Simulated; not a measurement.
# Ba2F2Zn2Sb2, PBE: a self-consistent calculation at fixed positions

Program: an electronic-structure code (development build), plane waves with its own PAW datasets. The cell matches entry 7203813 of the Crystallography Open Database, at 1.004 times its volume per atom.

## Input

Lengths are in Å, energies in eV and positions fractional. Keys for the starting density, mixing and convergence are left out.

```yaml
crystal:
  lattice:
    - [4.444201, 0.0, 0.0]
    - [0.0, 4.444201, 0.0]
    - [0.0, 0.0, 9.791801]
  atoms:
    - { symbol: Ba, position: [0.75, 0.75, 0.35079] }
    - { symbol: Ba, position: [0.25, 0.25, 0.64921] }
    - { symbol: F, position: [0.25, 0.75, 0.5] }
    - { symbol: F, position: [0.75, 0.25, 0.5] }
    - { symbol: Zn, position: [0.25, 0.75, 0.0] }
    - { symbol: Zn, position: [0.75, 0.25, 0.0] }
    - { symbol: Sb, position: [0.25, 0.25, 0.16604] }
    - { symbol: Sb, position: [0.75, 0.75, 0.83396] }
kpoints:
  mp_grid: { grid: [4, 4, 2], shift: [0.5, 0.5, 0.5] }
magnetization:
  spin_polarized: false
scf:
  occupations: { method: methfessel_paxton, width: 0.012 }
  lower_state_search: "off"
hamiltonian:
  pseudopotentials: { kind: paw }
  xc: pbe
basis:
  ecutwfc: 420
```

## Result

- Free energy: -33131.8799 eV per cell, -4141.4850 eV per atom (its zero depends on the PAW datasets)
- Energy extrapolated to zero smearing: -33131.8799 eV per cell
- Valence electrons: 88
- k-points at the start of the run: 3
- Spin: not polarised

Electrons near each atom are the smooth valence density's integral over a sphere (radii in Å: Ba 1.40, F 0.96, Zn 1.40, Sb 1.40). The spheres may overlap, only waves up to 11 Å⁻¹ are summed, and the values aren't ionic charges.

| Atom | Electrons |
|---|---|
| Ba 1 | 7.36 |
| Ba 2 | 7.36 |
| F 3 | 6.70 |
| F 4 | 6.70 |
| Zn 5 | 11.18 |
| Zn 6 | 11.18 |
| Sb 7 | 13.22 |
| Sb 8 | 13.22 |

Long-wave Fourier components of the smooth valence density, as its integral over the cell times exp(-iG·r), in electrons:

| h k l | d, Å | Re | Im |
|---|---|---|---|
| 0 0 1 | 9.792 | 13.1 | 0.00 |
| 0 0 2 | 4.896 | 17.7 | 0.00 |
| 0 1 1 | 4.047 | -10.6 | 0.00 |
| 0 1 -1 | 4.047 | 10.6 | 0.00 |
| 1 0 1 | 4.047 | -10.6 | 0.00 |
| 1 0 -1 | 4.047 | 10.6 | 0.00 |
| 0 1 2 | 3.291 | -24.3 | 0.00 |
| 0 1 -2 | 3.291 | 24.3 | 0.00 |
| 1 0 2 | 3.291 | -24.3 | 0.00 |
| 1 0 -2 | 3.291 | 24.3 | 0.00 |
| 0 0 3 | 3.264 | -5.49 | 0.00 |
| 1 1 0 | 3.143 | 2.67 | 0.00 |
| 1 -1 0 | 3.143 | -2.67 | 0.00 |
| 1 1 1 | 2.992 | 0.90 | 0.00 |

This state isn't known to be the ground state.
